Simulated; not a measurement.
# Ba2CuBrO2, HSE06: a self-consistent calculation at fixed positions

Program: an electronic-structure code (development build), plane waves with its own PAW datasets. The cell is strained, with displaced atoms. It was generated, and needn't be a real material.

## Input

Lengths are in Å, energies in eV and positions fractional. Keys for the starting density, mixing and convergence are left out.

```yaml
crystal:
  lattice:
    - [4.15839, 0.146156, 0.081718]
    - [-1.95262, 3.541929, 0.017729]
    - [-1.849829, 1.286879, 9.869781]
  atoms:
    - { symbol: Ba, position: [0.766495, 0.253794, 0.243609] }
    - { symbol: Ba, position: [0.250709, 0.723241, 0.758896] }
    - { symbol: Cu, position: [0.49762, 0.502639, 0.502177] }
    - { symbol: Br, position: [0.004121, 0.009501, 0.001059] }
    - { symbol: O, position: [0.438419, 0.559193, 0.31867] }
    - { symbol: O, position: [0.580072, 0.443058, 0.693536] }
kpoints:
  mp_grid: { grid: [4, 4, 1], shift: [0, 0, 0] }
magnetization:
  spin_polarized: false
scf:
  occupations: { method: fermi_dirac }
hamiltonian:
  pseudopotentials: { kind: paw }
  xc: hse06
basis:
  ecutwfc: 420
```

## Result

The hybrid ran on the mesh above. Its free energy and density were then corrected to a 5×5×2 mesh, by adding the change that a PBE run showed between the two meshes.

- Free energy: -22459.8481 eV per cell, -3743.3080 eV per atom (its zero depends on the PAW datasets)
- Valence electrons: 58
- k-points at the start of the run: 10
- Spin: not polarised

Electrons near each atom are the smooth valence density's integral over a sphere (radii in Å: Ba 1.40, Cu 1.40, Br 1.40, O 0.95). The spheres may overlap, only waves up to 11 Å⁻¹ are summed, and the values aren't ionic charges.

| Atom | Electrons |
|---|---|
| Ba 1 | 7.43 |
| Ba 2 | 7.47 |
| Cu 3 | 18.97 |
| Br 4 | 6.16 |
| O 5 | 5.72 |
| O 6 | 5.70 |

Long-wave Fourier components of the smooth valence density, as its integral over the cell times exp(-iG·r), in electrons:

| h k l | d, Å | Re | Im |
|---|---|---|---|
| 0 0 1 | 9.882 | -15.6 | 0.40 |
| 0 0 2 | 4.941 | 1.46 | 0.28 |
| 1 0 0 | 3.702 | -20.7 | 0.17 |
| 0 1 0 | 3.568 | -22.2 | 0.04 |
| 1 0 -1 | 3.558 | 17.9 | 0.65 |
| 0 1 1 | 3.529 | 17.3 | -1.61 |
| 1 -1 -1 | 3.463 | -21.2 | -0.42 |
| 1 -1 0 | 3.413 | 17.3 | 1.33 |
| 1 0 1 | 3.383 | 26.8 | -0.57 |
| 0 0 3 | 3.294 | -3.95 | -0.48 |
| 0 1 -1 | 3.206 | 26.2 | 0.40 |
| 1 -1 -2 | 3.140 | 25.7 | 0.22 |
| 0 1 2 | 3.123 | -7.84 | 0.09 |
| 1 0 -2 | 3.078 | -9.62 | -0.56 |

This state isn't known to be the ground state.
